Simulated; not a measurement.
# KS2Cr, B3LYP: a self-consistent calculation at fixed positions

Program: an electronic-structure code (development build), plane waves with its own PAW datasets. The cell is a known structure type with other elements put in, at an estimated volume. It was generated, and needn't be a real material.

## Input

Lengths are in Å, energies in eV and positions fractional. Keys for the starting density, mixing and convergence are left out.

```yaml
crystal:
  lattice:
    - [3.539175, 0.0, 0.0]
    - [-1.769588, 3.065022, 0.0]
    - [-1.769588, 1.021674, 8.232362]
  atoms:
    - { symbol: K, position: [0.5, 0.5, 0.5] }
    - { symbol: S, position: [0.264, 0.736, 0.792] }
    - { symbol: S, position: [0.736, 0.264, 0.208] }
    - { symbol: Cr, position: [0.0, 0.0, 0.0], spin: 3.0 }
kpoints:
  mp_grid: { grid: [4, 4, 1], shift: [0, 0, 0] }
magnetization:
  spin_polarized: true
scf:
  occupations: { method: methfessel_paxton, width: 0.0151 }
hamiltonian:
  pseudopotentials: { kind: paw }
  xc: b3lyp
basis:
  ecutwfc: 420
```

## Result

The hybrid ran on the mesh above. Its free energy and density were then corrected to a 6×6×3 mesh, by adding the change that a BLYP run showed between the two meshes.

- Free energy: -6744.0874 eV per cell, -1686.0218 eV per atom (its zero depends on the PAW datasets)
- Valence electrons: 35
- k-points at the start of the run: 7
- Spin: collinear
- Total spin moment of the cell: about 3.0 μB

Electrons near each atom are the smooth valence density's integral over a sphere (radii in Å: K 1.40, S 1.32, Cr 1.40). The spheres may overlap, only waves up to 11 Å⁻¹ are summed, and the values aren't ionic charges. The spin moments are the program's own, from other spheres that don't overlap.

| Atom | Electrons | Spin moment, μB |
|---|---|---|
| K 1 | 7.87 | 0.00 |
| S 2 | 5.29 | -0.16 |
| S 3 | 5.29 | -0.16 |
| Cr 4 | 12.73 | 3.15 |

Long-wave Fourier components of the smooth valence density, as its integral over the cell times exp(-iG·r), in electrons:

| h k l | d, Å | Re | Im |
|---|---|---|---|
| 0 0 1 | 8.232 | 7.87 | 0.00 |
| 0 0 2 | 4.116 | 10.1 | 0.00 |
| 0 1 0 | 3.042 | 3.76 | 0.00 |
| 1 0 0 | 3.042 | 3.76 | 0.00 |
| 1 -1 -1 | 3.042 | 3.76 | 0.00 |
| 0 1 1 | 2.975 | 9.08 | 0.00 |
| 1 0 -1 | 2.975 | 9.08 | 0.00 |
| 1 -1 0 | 2.975 | 9.08 | 0.00 |
| 0 1 -1 | 2.745 | 17.6 | 0.00 |
| 1 -1 -2 | 2.745 | 17.6 | 0.00 |
| 1 0 1 | 2.745 | 17.6 | 0.00 |
| 0 0 3 | 2.744 | 0.98 | 0.00 |
| 0 1 2 | 2.604 | 2.36 | 0.00 |
| 1 0 -2 | 2.604 | 2.36 | 0.00 |

This state isn't known to be the ground state. A hybrid can settle in a wrong state on a partly filled d or f shell, so these values are doubtful.
